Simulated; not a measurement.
# Rb2InNaSe6, PBE with spin-orbit coupling: a self-consistent calculation at fixed positions

Program: an electronic-structure code (development build), plane waves with its own PAW datasets. The cell is a known structure type with other elements put in, then strained and with its atoms displaced. It was generated, and needn't be a real material.

## Input

Lengths are in Å, energies in eV and positions fractional. Keys for the starting density, mixing and convergence are left out.

```yaml
crystal:
  lattice:
    - [-0.253494, 5.021764, 5.017635]
    - [4.790142, -0.065509, 4.82965]
    - [4.96422, 5.007857, -0.239587]
  atoms:
    - { symbol: Rb, position: [0.258085, 0.251567, 0.24333] }
    - { symbol: Rb, position: [0.743262, 0.75427, 0.746103] }
    - { symbol: In, position: [0.996425, 0.992594, 0.005729] }
    - { symbol: Na, position: [0.489802, 0.514707, 0.500112] }
    - { symbol: Se, position: [0.762594, 0.234835, 0.240134] }
    - { symbol: Se, position: [0.219261, 0.765768, 0.239379] }
    - { symbol: Se, position: [0.226185, 0.759139, 0.789607] }
    - { symbol: Se, position: [0.76508, 0.213716, 0.77742] }
    - { symbol: Se, position: [0.223632, 0.223388, 0.771548] }
    - { symbol: Se, position: [0.767126, 0.768776, 0.232796] }
kpoints:
  mp_grid: { grid: [3, 3, 3], shift: [0.0, 0.0, 0.0] }
magnetization:
  noncollinear: true
  spin_orbit: true
scf:
  occupations: { method: fermi_dirac, width: 0.0421 }
hamiltonian:
  pseudopotentials: { kind: paw_fr }
  xc: pbe
basis:
  ecutwfc: 420
```

## Result

- Free energy: -46435.3565 eV per cell, -4643.5356 eV per atom (its zero depends on the PAW datasets)
- Energy extrapolated to zero smearing: -46435.3244 eV per cell
- Valence electrons: 136
- k-points at the start of the run: 14
- Spin: spinor wavefunctions, with every site's spin moment under 0.01 μB

Electrons near each atom are the smooth valence density's integral over a sphere (radii in Å: Rb 1.40, In 1.40, Na 1.40, Se 1.40). The spheres may overlap, only waves up to 11 Å⁻¹ are summed, and the values aren't ionic charges.

| Atom | Electrons |
|---|---|
| Rb 1 | 7.47 |
| Rb 2 | 7.49 |
| In 3 | 12.59 |
| Na 4 | 8.52 |
| Se 5 | 14.96 |
| Se 6 | 15.05 |
| Se 7 | 15.09 |
| Se 8 | 15.02 |
| Se 9 | 15.01 |
| Se 10 | 15.05 |

Long-wave Fourier components of the smooth valence density, as its integral over the cell times exp(-iG·r), in electrons:

| h k l | d, Å | Re | Im |
|---|---|---|---|
| 1 0 0 | 5.983 | 13.5 | 0.16 |
| 0 0 1 | 5.960 | 14.3 | -1.03 |
| 0 1 0 | 5.690 | 13.7 | 1.68 |
| 1 1 1 | 5.592 | 13.7 | 0.80 |
| 1 0 1 | 5.047 | 33.3 | -1.10 |
| 1 1 0 | 5.029 | 33.4 | 3.97 |
| 0 1 1 | 4.990 | 33.2 | 1.80 |
| 1 0 -1 | 3.703 | 3.65 | -0.97 |
| 0 1 -1 | 3.583 | 3.35 | -1.38 |
| 1 -1 0 | 3.578 | 3.14 | 1.11 |
| 2 1 1 | 3.543 | 3.49 | -3.45 |
| 1 1 2 | 3.519 | 3.18 | 3.69 |
| 1 2 1 | 3.401 | 2.54 | 1.68 |
| 1 1 -1 | 3.110 | -0.81 | 1.56 |

This state isn't known to be the ground state.
